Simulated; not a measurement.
# Ta2Se4, r2SCAN: a self-consistent calculation at fixed positions

Program: an electronic-structure code (development build), plane waves with its own PAW datasets. The cell is a known structure type with other elements put in, at an estimated volume. It was generated, and needn't be a real material.

## Input

Lengths are in Å, energies in eV and positions fractional. Keys for the starting density, mixing and convergence are left out.

```yaml
crystal:
  lattice:
    - [1.684801, 2.918157, 0.0]
    - [-1.684801, 2.918157, 0.0]
    - [0.0, 0.0, 13.104128]
  atoms:
    - { symbol: Ta, position: [0.3333, 0.3334, 0.25] }
    - { symbol: Ta, position: [0.6666, 0.6667, 0.75] }
    - { symbol: Se, position: [0.3333, 0.3334, 0.623] }
    - { symbol: Se, position: [0.6666, 0.6667, 0.123] }
    - { symbol: Se, position: [0.3333, 0.3334, 0.877] }
    - { symbol: Se, position: [0.6667, 0.6667, 0.377] }
kpoints:
  mp_grid: { grid: [6, 6, 2], shift: [0.0, 0.0, 0.0] }
magnetization:
  spin_polarized: false
scf:
  occupations: { method: fermi_dirac }
  lower_state_search: "off"
hamiltonian:
  pseudopotentials: { kind: paw }
  xc: r2scan
basis:
  ecutwfc: 500
```

## Result

- Free energy: -41806.6152 eV per cell, -6967.7692 eV per atom (its zero depends on the PAW datasets)
- Energy extrapolated to zero smearing: -41806.5472 eV per cell
- Valence electrons: 90
- k-points at the start of the run: 40
- Spin: not polarised

Electrons near each atom are the smooth valence density's integral over a sphere (radii in Å: Ta 1.40, Se 1.40). The spheres may overlap, only waves up to 11 Å⁻¹ are summed, and the values aren't ionic charges.

| Atom | Electrons |
|---|---|
| Ta 1 | 11.38 |
| Ta 2 | 11.38 |
| Se 3 | 15.26 |
| Se 4 | 15.26 |
| Se 5 | 15.26 |
| Se 6 | 15.26 |

Long-wave Fourier components of the smooth valence density, as its integral over the cell times exp(-iG·r), in electrons:

| h k l | d, Å | Re | Im |
|---|---|---|---|
| 0 0 2 | 6.552 | -20.5 | 0.00 |
| 0 0 4 | 3.276 | -31.5 | 0.00 |
| 0 1 0 | 2.918 | -27.8 | 0.01 |
| 1 0 0 | 2.918 | -27.8 | -0.01 |
| 1 1 0 | 2.918 | -27.8 | 0.00 |
| 0 1 1 | 2.848 | 14.9 | 0.00 |
| 0 1 -1 | 2.848 | -14.9 | 0.00 |
| 1 0 1 | 2.848 | 14.9 | 0.00 |
| 1 0 -1 | 2.848 | -14.9 | 0.00 |
| 1 1 1 | 2.848 | -14.9 | 0.00 |
| 1 1 -1 | 2.848 | 14.9 | -0.01 |
| 0 1 2 | 2.666 | 5.14 | 0.00 |
| 0 1 -2 | 2.666 | 5.14 | 0.00 |
| 1 0 2 | 2.666 | 5.13 | 0.01 |

This state isn't known to be the ground state.
